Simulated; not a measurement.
# CeAgTe2, a composed functional +U: a self-consistent calculation at fixed positions

Program: an electronic-structure code (development build), plane waves with its own PAW datasets. The cell is a known structure type with other elements put in, at an estimated volume. It was generated, and needn't be a real material.

## Input

Lengths are in Å, energies in eV and positions fractional. Keys for the starting density, mixing and convergence are left out.

```yaml
crystal:
  lattice:
    - [4.38538584, 0.0, 0.0]
    - [-2.19269292, 3.79785844, 0.0]
    - [-2.19269292, 1.26595315, 7.96165634]
  symmetry: { detect: false, time_reversal: true }
  atoms:
    - { symbol: Ce, position: [0.0, 0.0, 0.0] }
    - { symbol: Ag, position: [0.5, 0.5, 0.5] }
    - { symbol: Te, position: [0.26396, 0.73604, 0.79188] }
    - { symbol: Te, position: [0.73604, 0.26396, 0.20812] }
kpoints:
  mp_grid: { grid: [5, 5, 3], shift: [0.0, 0.0, 0.5] }
magnetization:
  spin_polarized: false
scf:
  occupations: { method: fermi_dirac }
hamiltonian:
  pseudopotentials: { kind: paw }
  xc: { exchange: { slater: 0.41, rpbe: 0.59 }, correlation: lyp }
  hubbard: { projectors: atomic, sites: [{ species: Ce, l: f, u_eff: 5.9 }] }
basis:
  ecutwfc: 420
```

## Result

- Free energy: -27779.4496 eV per cell, -6944.8624 eV per atom (its zero depends on the PAW datasets)
- Energy extrapolated to zero smearing: -27779.3802 eV per cell
- Valence electrons: 63
- k-points at the start of the run: 38
- Spin: not polarised

Electrons near each atom are the smooth valence density's integral over a sphere (radii in Å: Ce 1.40, Ag 1.40, Te 1.40). The spheres may overlap, only waves up to 11 Å⁻¹ are summed, and the values aren't ionic charges.

| Atom | Electrons |
|---|---|
| Ce 1 | 9.36 |
| Ag 2 | 17.73 |
| Te 3 | 14.25 |
| Te 4 | 14.25 |

Eigenvalues of the Hubbard occupation matrices (for one spin):

- Ce 1 4f: 0.00 0.01 0.01 0.01 0.02 0.02 0.50

Long-wave Fourier components of the smooth valence density, as its integral over the cell times exp(-iG·r), in electrons:

| h k l | d, Å | Re | Im |
|---|---|---|---|
| 0 0 1 | 7.962 | 0.03 | 0.00 |
| 0 0 2 | 3.981 | 1.46 | 0.00 |
| 0 1 0 | 3.751 | -10.2 | 0.00 |
| 1 0 0 | 3.751 | -10.2 | 0.00 |
| 1 -1 -1 | 3.751 | -10.2 | 0.00 |
| 0 1 1 | 3.619 | -1.37 | 0.00 |
| 1 0 -1 | 3.619 | -1.37 | 0.00 |
| 1 -1 0 | 3.619 | -1.37 | 0.00 |
| 0 1 -1 | 3.205 | 36.9 | 0.00 |
| 1 -1 -2 | 3.205 | 37.0 | 0.00 |
| 1 0 1 | 3.205 | 36.9 | 0.00 |
| 0 1 2 | 2.973 | -16.1 | 0.00 |
| 1 0 -2 | 2.973 | -16.1 | 0.00 |
| 1 -1 1 | 2.973 | -16.1 | 0.00 |

This state isn't known to be the ground state.
